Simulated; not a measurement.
# Mn3Rh, LDA: a self-consistent calculation at fixed positions

Program: an electronic-structure code (development build), plane waves with its own PAW datasets. The cell is strained, with displaced atoms. It was generated, and needn't be a real material.

## Input

Lengths are in Å, energies in eV and positions fractional. Keys for the starting density, mixing and convergence are left out.

```yaml
crystal:
  lattice:
    - [3.824304, -0.070419, -0.023111]
    - [-0.070419, 3.719251, 0.068058]
    - [-0.023111, 0.068058, 3.888435]
  atoms:
    - { symbol: Mn, position: [0.999859, 0.501635, 0.513497] }
    - { symbol: Mn, position: [0.504367, 0.993885, 0.503047] }
    - { symbol: Mn, position: [0.484549, 0.499481, 0.987022] }
    - { symbol: Rh, position: [0.996429, 0.010715, 0.003717] }
kpoints:
  mp_grid: { grid: [5, 5, 5], shift: [0.5, 0.0, 0.5] }
magnetization:
  spin_polarized: false
scf:
  occupations: { method: fermi_dirac, width: 0.0679 }
  lower_state_search: "off"
hamiltonian:
  pseudopotentials: { kind: paw }
  xc: lda
basis:
  ecutwfc: 420
```

## Result

- Free energy: -17800.5127 eV per cell, -4450.1282 eV per atom (its zero depends on the PAW datasets)
- Energy extrapolated to zero smearing: -17800.4538 eV per cell
- Valence electrons: 62
- k-points at the start of the run: 63
- Spin: not polarised

Electrons near each atom are the smooth valence density's integral over a sphere (radii in Å: Mn 1.40, Rh 1.40). The spheres may overlap, only waves up to 11 Å⁻¹ are summed, and the values aren't ionic charges.

| Atom | Electrons |
|---|---|
| Mn 1 | 14.56 |
| Mn 2 | 14.54 |
| Mn 3 | 14.57 |
| Rh 4 | 16.30 |

Long-wave Fourier components of the smooth valence density, as the integral over the cell of the density times exp(-iG·r), in electrons:

| h k l | d, Å | Re | Im |
|---|---|---|---|
| 0 0 1 | 3.886 | 0.85 | 1.92 |
| 1 0 0 | 3.822 | 0.87 | -0.53 |
| 0 1 0 | 3.716 | 0.72 | -0.30 |
| 1 0 -1 | 2.740 | 0.08 | -0.62 |
| 0 1 1 | 2.735 | -0.01 | -2.85 |
| 1 -1 0 | 2.715 | -0.04 | 2.33 |
| 1 0 1 | 2.710 | 0.20 | -1.38 |
| 0 1 -1 | 2.639 | -0.04 | 0.49 |
| 1 1 0 | 2.616 | -0.13 | 0.51 |
| 1 -1 -1 | 2.262 | 32.9 | 1.40 |
| 1 -1 1 | 2.191 | 31.7 | 0.63 |
| 1 1 1 | 2.188 | 31.6 | 0.12 |
| 1 1 -1 | 2.153 | 31.2 | 0.83 |
| 0 0 2 | 1.943 | 27.7 | -0.62 |

This state isn't known to be the ground state. Spin polarisation was switched off, and a magnetic state may lie much lower.
